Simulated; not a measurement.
# FeSi15C16, PBE +U: a self-consistent calculation at fixed positions

Program: an electronic-structure code (development build), plane waves with its own PAW datasets. The cell is a crystal's, with a point defect. It was generated, and needn't be a real material.

## Input

Lengths are in Å, energies in eV and positions fractional. Keys for the starting density, mixing and convergence are left out.

```yaml
crystal:
  lattice:
    - [-4.36139156, 4.36139156, 4.36139156]
    - [4.36139156, -4.36139156, 4.36139156]
    - [4.36139156, 4.36139156, -4.36139156]
  atoms:
    - { symbol: Fe, position: [0.0, 0.0, 0.0], spin: 4.0 }
    - { symbol: Si, position: [0.0, 0.25, 0.75] }
    - { symbol: Si, position: [0.0, 0.5, 0.5] }
    - { symbol: Si, position: [0.0, 0.75, 0.25] }
    - { symbol: Si, position: [0.25, 0.0, 0.75] }
    - { symbol: Si, position: [0.25, 0.25, 0.5] }
    - { symbol: Si, position: [0.25, 0.5, 0.25] }
    - { symbol: Si, position: [0.25, 0.75, 0.0] }
    - { symbol: Si, position: [0.5, 0.0, 0.5] }
    - { symbol: Si, position: [0.5, 0.25, 0.25] }
    - { symbol: Si, position: [0.5, 0.5, 0.0] }
    - { symbol: Si, position: [0.5, 0.75, 0.75] }
    - { symbol: Si, position: [0.75, 0.0, 0.25] }
    - { symbol: Si, position: [0.75, 0.25, 0.0] }
    - { symbol: Si, position: [0.75, 0.5, 0.75] }
    - { symbol: Si, position: [0.75, 0.75, 0.5] }
    - { symbol: C, position: [0.261127517, 0.261127517, 0.261127517] }
    - { symbol: C, position: [0.25, 0.5, 0.0] }
    - { symbol: C, position: [0.25, 0.75, 0.75] }
    - { symbol: C, position: [0.25, 0.0, 0.5] }
    - { symbol: C, position: [0.5, 0.25, 0.0] }
    - { symbol: C, position: [0.5, 0.5, 0.75] }
    - { symbol: C, position: [0.5, 0.75, 0.5] }
    - { symbol: C, position: [0.5, 0.0, 0.25] }
    - { symbol: C, position: [0.75, 0.25, 0.75] }
    - { symbol: C, position: [0.75, 0.5, 0.5] }
    - { symbol: C, position: [0.75, 0.75, 0.25] }
    - { symbol: C, position: [0.738872483, 0.0, 0.0] }
    - { symbol: C, position: [0.0, 0.25, 0.5] }
    - { symbol: C, position: [0.0, 0.5, 0.25] }
    - { symbol: C, position: [0.0, 0.738872483, 0.0] }
    - { symbol: C, position: [0.0, 0.0, 0.738872483] }
kpoints:
  mp_grid: { grid: [3, 3, 3], shift: [0.0, 0.0, 0.0] }
magnetization:
  spin_polarized: true
scf:
  occupations: { method: fermi_dirac, width: 0.0124 }
hamiltonian:
  pseudopotentials: { kind: paw }
  xc: pbe
  hubbard:
    projectors: all-electron-ortho-atomic
    sites: [{ species: Fe, l: d, u_eff: 2.06 }]
basis:
  ecutwfc: 420
```

## Result

- Free energy: -18034.1021 eV per cell, -563.5657 eV per atom (its zero depends on the PAW datasets)
- Energy extrapolated to zero smearing: -18034.0997 eV per cell
- Valence electrons: 140
- k-points at the start of the run: 4
- Spin: collinear
- Total spin moment of the cell: about 4.0 μB

Electrons near each atom are the smooth valence density's integral over a sphere (radii in Å: Fe 1.40, Si 1.40, C 1.06). The spheres may overlap, only waves up to 11 Å⁻¹ are summed, and the values aren't ionic charges. The spin moments are the program's own, from other spheres that don't overlap.

| Atom | Electrons | Spin moment, μB |
|---|---|---|
| Fe 1 | 16.13 | 2.95 |
| Si 2 | 4.55 | 0.01 |
| Si 3 | 4.52 | 0.00 |
| Si 4 | 4.55 | 0.01 |
| Si 5 | 4.55 | 0.01 |
| Si 6 | 4.55 | 0.01 |
| Si 7 | 4.55 | 0.01 |
| Si 8 | 4.55 | 0.01 |
| Si 9 | 4.52 | 0.00 |
| Si 10 | 4.55 | 0.01 |
| Si 11 | 4.52 | 0.00 |
| Si 12 | 4.55 | 0.01 |
| Si 13 | 4.55 | 0.01 |
| Si 14 | 4.55 | 0.01 |
| Si 15 | 4.55 | 0.01 |
| Si 16 | 4.55 | 0.01 |
| C 17 | 4.21 | 0.03 |
| C 18 | 4.24 | 0.00 |
| C 19 | 4.24 | 0.00 |
| C 20 | 4.24 | 0.00 |
| C 21 | 4.24 | 0.00 |
| C 22 | 4.24 | 0.00 |
| C 23 | 4.24 | 0.00 |
| C 24 | 4.24 | 0.00 |
| C 25 | 4.24 | 0.00 |
| C 26 | 4.24 | 0.00 |
| C 27 | 4.24 | 0.00 |
| C 28 | 4.21 | 0.03 |
| C 29 | 4.24 | 0.00 |
| C 30 | 4.24 | 0.00 |
| C 31 | 4.21 | 0.03 |
| C 32 | 4.21 | 0.03 |

Eigenvalues of the Hubbard occupation matrices (spin up; spin down):

- Fe 1 3d: 0.93 0.93 0.93 0.99 0.99; 0.09 0.09 0.43 0.43 0.43

Long-wave Fourier components of the smooth valence density, as its integral over the cell times exp(-iG·r), in electrons:

| h k l | d, Å | Re | Im |
|---|---|---|---|
| 0 0 1 | 6.168 | 11.1 | 0.00 |
| 0 1 0 | 6.168 | 11.1 | 0.00 |
| 0 1 -1 | 6.168 | 11.1 | 0.00 |
| 1 0 0 | 6.168 | 11.1 | 0.00 |
| 1 0 -1 | 6.168 | 11.1 | 0.00 |
| 1 -1 0 | 6.168 | 11.1 | 0.00 |
| 1 1 -1 | 4.361 | 10.3 | 0.00 |
| 1 -1 1 | 4.361 | 10.3 | 0.00 |
| 1 -1 -1 | 4.361 | 10.3 | 0.00 |
| 0 2 -1 | 3.561 | 10.4 | -0.37 |
| 1 1 0 | 3.561 | 10.4 | 0.37 |
| 1 1 -2 | 3.561 | 10.4 | 0.37 |
| 2 0 -1 | 3.561 | 10.4 | -0.37 |
| 0 1 1 | 3.561 | 10.4 | 0.37 |

This state isn't known to be the ground state.
